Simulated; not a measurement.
# Fe6Sc6Mg, r2SCAN: a self-consistent calculation at fixed positions

Program: an electronic-structure code (development build), plane waves with its own PAW datasets. The cell is a known structure type with other elements put in, at an estimated volume. It was generated, and needn't be a real material.

## Input

Lengths are in Å, energies in eV and positions fractional. Keys for the starting density, mixing and convergence are left out.

```yaml
crystal:
  lattice:
    - [2.621162, 4.539985, 0.0]
    - [-2.621162, 4.539985, 0.0]
    - [0.0, 0.0, 8.323366]
  atoms:
    - { symbol: Fe, position: [0.5, 0.5, 0.2496] }
    - { symbol: Fe, position: [0.5, 0.0, 0.2496] }
    - { symbol: Fe, position: [0.0, 0.5, 0.2496] }
    - { symbol: Fe, position: [0.0, 0.5, 0.7504] }
    - { symbol: Fe, position: [0.5, 0.0, 0.7504] }
    - { symbol: Fe, position: [0.5, 0.5, 0.7504] }
    - { symbol: Sc, position: [0.3333, 0.3334, 0.0] }
    - { symbol: Sc, position: [0.6666, 0.6667, 0.0] }
    - { symbol: Mg, position: [0.0, 0.0, 0.0] }
    - { symbol: Sc, position: [0.0, 0.0, 0.3408] }
    - { symbol: Sc, position: [0.0, 0.0, 0.6592] }
    - { symbol: Sc, position: [0.3333, 0.3334, 0.5] }
    - { symbol: Sc, position: [0.6666, 0.6667, 0.5] }
kpoints:
  mp_grid: { grid: [4, 4, 2], shift: [0.0, 0.0, 0.5] }
magnetization:
  spin_polarized: false
scf:
  occupations: { method: methfessel_paxton, width: 0.1851 }
  lower_state_search: "off"
hamiltonian:
  pseudopotentials: { kind: paw }
  xc: r2scan
basis:
  ecutwfc: 500
```

## Result

- Free energy: -41679.6561 eV per cell, -3206.1274 eV per atom (its zero depends on the PAW datasets)
- Energy extrapolated to zero smearing: -41679.6657 eV per cell
- Valence electrons: 172
- k-points at the start of the run: 7
- Spin: not polarised

Electrons near each atom are the smooth valence density's integral over a sphere (radii in Å: Fe 1.40, Sc 1.40, Mg 1.40). The spheres may overlap, only waves up to 11 Å⁻¹ are summed, and the values aren't ionic charges.

| Atom | Electrons |
|---|---|
| Fe 1 | 15.94 |
| Fe 2 | 15.94 |
| Fe 3 | 15.94 |
| Fe 4 | 15.94 |
| Fe 5 | 15.94 |
| Fe 6 | 15.94 |
| Sc 7 | 9.96 |
| Sc 8 | 9.96 |
| Mg 9 | 9.01 |
| Sc 10 | 9.74 |
| Sc 11 | 9.74 |
| Sc 12 | 9.96 |
| Sc 13 | 9.96 |

Long-wave Fourier components of the smooth valence density, as its integral over the cell times exp(-iG·r), in electrons:

| h k l | d, Å | Re | Im |
|---|---|---|---|
| 0 0 1 | 8.323 | -1.26 | 0.00 |
| 0 1 0 | 4.540 | -19.3 | 0.01 |
| 1 0 0 | 4.540 | -19.3 | -0.01 |
| 1 1 0 | 4.540 | -19.3 | 0.00 |
| 0 0 2 | 4.162 | -46.9 | 0.00 |
| 0 1 1 | 3.986 | -0.43 | 0.00 |
| 0 1 -1 | 3.986 | -0.43 | 0.00 |
| 1 0 1 | 3.986 | -0.43 | 0.00 |
| 1 0 -1 | 3.986 | -0.43 | 0.00 |
| 1 1 1 | 3.986 | -0.43 | 0.00 |
| 1 1 -1 | 3.986 | -0.43 | 0.00 |
| 0 1 2 | 3.068 | 12.1 | 0.00 |
| 0 1 -2 | 3.068 | 12.1 | 0.00 |
| 1 0 2 | 3.068 | 12.1 | 0.00 |

This state isn't known to be the ground state.
